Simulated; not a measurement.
# Al2Ca3B2, a composed functional: a self-consistent calculation at fixed positions

Program: an electronic-structure code (development build), plane waves with its own PAW datasets. The cell is a known structure type with other elements put in, at an estimated volume. It was generated, and needn't be a real material.

## Input

Lengths are in Å, energies in eV and positions fractional. Keys for the starting density, mixing and convergence are left out.

```yaml
crystal:
  lattice:
    - [0.0, 0.0, 4.353624]
    - [3.805616, 0.0, 0.0]
    - [1.902808, 8.676804, -2.176812]
  atoms:
    - { symbol: Al, position: [0.4323, 0.0677, 0.8646] }
    - { symbol: Al, position: [0.5677, 0.9323, 0.1354] }
    - { symbol: Ca, position: [0.1858, 0.8142, 0.3716] }
    - { symbol: Ca, position: [0.8142, 0.1858, 0.6284] }
    - { symbol: Ca, position: [0.0, 0.5, 0.0] }
    - { symbol: B, position: [0.3563, 0.6437, 0.7126] }
    - { symbol: B, position: [0.6437, 0.3563, 0.2874] }
kpoints:
  mp_grid: { grid: [4, 5, 2], shift: [0.0, 0.5, 0.0] }
magnetization:
  spin_polarized: false
scf:
  occupations: { method: methfessel_paxton, width: 0.2761 }
  lower_state_search: "off"
hamiltonian:
  pseudopotentials: { kind: paw }
  xc: { exchange: r2scan, correlation: pbe }
basis:
  ecutwfc: 500
```

## Result

- Free energy: -6858.7234 eV per cell, -979.8176 eV per atom (its zero depends on the PAW datasets)
- Energy extrapolated to zero smearing: -6858.7286 eV per cell
- Valence electrons: 42
- k-points at the start of the run: 22
- Spin: not polarised

Electrons near each atom are the smooth valence density's integral over a sphere (radii in Å: Al 1.40, Ca 1.40, B 1.15). The spheres may overlap, only waves up to 11 Å⁻¹ are summed, and the values aren't ionic charges.

| Atom | Electrons |
|---|---|
| Al 1 | 2.33 |
| Al 2 | 2.33 |
| Ca 3 | 8.42 |
| Ca 4 | 8.42 |
| Ca 5 | 8.47 |
| B 6 | 2.45 |
| B 7 | 2.45 |

Long-wave Fourier components of the smooth valence density, as its integral over the cell times exp(-iG·r), in electrons:

| h k l | d, Å | Re | Im |
|---|---|---|---|
| 0 0 1 | 8.677 | -1.44 | 0.00 |
| 0 0 2 | 4.338 | 2.23 | 0.00 |
| 1 0 0 | 4.223 | 7.46 | 0.00 |
| 1 0 -1 | 4.223 | 7.46 | 0.00 |
| 0 1 0 | 3.717 | -1.85 | 0.00 |
| 0 1 1 | 3.717 | -1.85 | 0.00 |
| 1 0 1 | 3.478 | -2.69 | 0.00 |
| 1 0 -2 | 3.478 | -2.68 | 0.00 |
| 0 1 2 | 3.179 | -13.6 | 0.00 |
| 0 1 -1 | 3.179 | -13.6 | 0.00 |
| 0 0 3 | 2.892 | 14.8 | 0.00 |
| 1 1 0 | 2.865 | 7.11 | 0.00 |
| 1 -1 -1 | 2.865 | 7.11 | 0.00 |
| 1 1 1 | 2.721 | -13.3 | 0.00 |

This state isn't known to be the ground state.
